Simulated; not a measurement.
# Cu, PBE: a self-consistent calculation at fixed positions

Program: an electronic-structure code (development build), plane waves with its own PAW datasets. The system is an isolated atom, molecule or cluster in a periodic box.

## Input

Lengths are in Å, energies in eV and positions fractional. Keys for the starting density, mixing and convergence are left out.

```yaml
crystal:
  lattice:
    - [9.619265, 0.0, 0.0]
    - [0.0, 10.866186, 0.0]
    - [0.0, 0.0, 11.557356]
  atoms:
    - { symbol: Cu, position: [0.398405, 0.138094, 0.844333] }
kpoints:
  mp_grid: { grid: [1, 1, 1], shift: [0.0, 0.0, 0.0] }
magnetization:
  spin_polarized: false
scf:
  occupations: { method: fermi_dirac, width: 0.054 }
  lower_state_search: "off"
hamiltonian:
  pseudopotentials: { kind: paw }
  xc: pbe
basis:
  ecutwfc: 420
```

## Result

- Free energy: -6621.4928 eV per cell, -6621.4928 eV per atom (its zero depends on the PAW datasets)
- Energy extrapolated to zero smearing: -6621.4546 eV per cell
- Valence electrons: 19
- k-points at the start of the run: 1
- Spin: not polarised

Electrons near each atom are the smooth valence density's integral over a sphere (radii in Å: Cu 1.40). The spheres may overlap, only waves up to 11 Å⁻¹ are summed, and the values aren't ionic charges.

| Atom | Electrons |
|---|---|
| Cu 1 | 17.91 |

Long-wave Fourier components of the smooth valence density, as its integral over the cell times exp(-iG·r), in electrons:

| h k l | d, Å | Re | Im |
|---|---|---|---|
| 0 0 1 | 11.557 | 10.4 | 15.4 |
| 0 1 0 | 10.866 | 12.0 | -14.1 |
| 1 0 0 | 9.619 | -14.8 | -11.0 |
| 0 1 1 | 7.917 | 18.0 | 2.00 |
| 0 1 -1 | 7.917 | -4.93 | -17.5 |
| 1 0 1 | 7.394 | 0.82 | -18.0 |
| 1 0 -1 | 7.394 | -17.0 | 6.00 |
| 1 1 0 | 7.202 | -17.5 | 4.08 |
| 1 -1 0 | 7.202 | -1.16 | -17.9 |
| 1 1 1 | 6.113 | -12.9 | -12.0 |
| 1 1 -1 | 6.113 | -6.26 | 16.5 |
| 1 -1 1 | 6.113 | 13.9 | -10.8 |
| 1 -1 -1 | 6.113 | -15.2 | -8.88 |
| 0 0 2 | 5.779 | -6.57 | 16.2 |

This state isn't known to be the ground state.
